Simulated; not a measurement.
# SbMn2Na3O6, LDA: a self-consistent calculation at fixed positions

Program: an electronic-structure code (development build), plane waves with its own PAW datasets. The cell is a slab in vacuum. It was generated, and needn't be a real material.

## Input

Lengths are in Å, energies in eV and positions fractional. Keys for the starting density, mixing and convergence are left out.

```yaml
crystal:
  lattice:
    - [5.60301, 0.0, 0.0]
    - [-1.434805, 5.594743, 0.0]
    - [0.0, 0.0, 15.116002]
  atoms:
    - { symbol: Sb, position: [0.861623, 0.072228, 0.088141] }
    - { symbol: Mn, position: [0.369619, 0.169188, 0.189817], spin: 4.5 }
    - { symbol: Mn, position: [0.868041, 0.235667, 0.297387], spin: -4.5 }
    - { symbol: Na, position: [0.614943, 0.69092, 0.247506] }
    - { symbol: Na, position: [0.104884, 0.620846, 0.14299] }
    - { symbol: Na, position: [0.611901, 0.542275, 0.038426] }
    - { symbol: O, position: [0.193137, 0.274912, 0.071037] }
    - { symbol: O, position: [0.993314, 0.95821, 0.2032] }
    - { symbol: O, position: [0.521398, 0.879103, 0.107933] }
    - { symbol: O, position: [0.234774, 0.444204, 0.284386] }
    - { symbol: O, position: [0.987769, 0.81912, 0.016273] }
    - { symbol: O, position: [0.730712, 0.317034, 0.1627] }
kpoints:
  mp_grid: { grid: [4, 3, 1], shift: [0.0, 0.0, 0.0] }
magnetization:
  spin_polarized: true
scf:
  occupations: { method: fermi_dirac }
hamiltonian:
  pseudopotentials: { kind: paw }
  xc: lda
basis:
  ecutwfc: 420
```

## Result

- Free energy: -21744.2203 eV per cell, -1812.0184 eV per atom (its zero depends on the PAW datasets)
- Energy extrapolated to zero smearing: -21744.1594 eV per cell
- Valence electrons: 108
- k-points at the start of the run: 7
- Spin: collinear
- Total spin moment of the cell: about -0.8 μB

Electrons near each atom are the smooth valence density's integral over a sphere (radii in Å: Sb 1.40, Mn 1.40, Na 1.40, O 0.95). The spheres may overlap, only waves up to 11 Å⁻¹ are summed, and the values aren't ionic charges. The spin moments are the program's own, from other spheres that don't overlap.

| Atom | Electrons | Spin moment, μB |
|---|---|---|
| Sb 1 | 13.62 | 0.00 |
| Mn 2 | 14.05 | 3.56 |
| Mn 3 | 13.82 | -3.90 |
| Na 4 | 8.34 | 0.00 |
| Na 5 | 8.44 | 0.00 |
| Na 6 | 8.34 | 0.00 |
| O 7 | 5.59 | 0.06 |
| O 8 | 5.60 | -0.04 |
| O 9 | 5.58 | -0.01 |
| O 10 | 5.44 | -0.10 |
| O 11 | 5.47 | -0.04 |
| O 12 | 5.63 | -0.01 |

Long-wave Fourier components of the smooth valence density, as its integral over the cell times exp(-iG·r), in electrons:

| h k l | d, Å | Re | Im |
|---|---|---|---|
| 0 0 1 | 15.116 | 47.3 | -76.7 |
| 0 0 2 | 7.558 | -20.6 | -43.4 |
| 0 1 0 | 5.595 | 5.62 | -16.8 |
| 1 0 0 | 5.427 | 9.68 | 10.5 |
| 0 1 1 | 5.247 | -11.2 | -1.70 |
| 0 1 -1 | 5.247 | 24.2 | 5.89 |
| 1 0 1 | 5.108 | 8.31 | -1.01 |
| 1 0 -1 | 5.108 | -2.26 | 8.80 |
| 0 0 3 | 5.039 | -6.62 | -3.54 |
| 0 1 2 | 4.497 | -0.27 | 4.15 |
| 0 1 -2 | 4.497 | 1.59 | 24.8 |
| 1 -1 0 | 4.493 | 10.3 | 11.2 |
| 1 0 2 | 4.409 | 0.86 | 4.22 |
| 1 0 -2 | 4.409 | 3.84 | 1.26 |

This state isn't known to be the ground state.
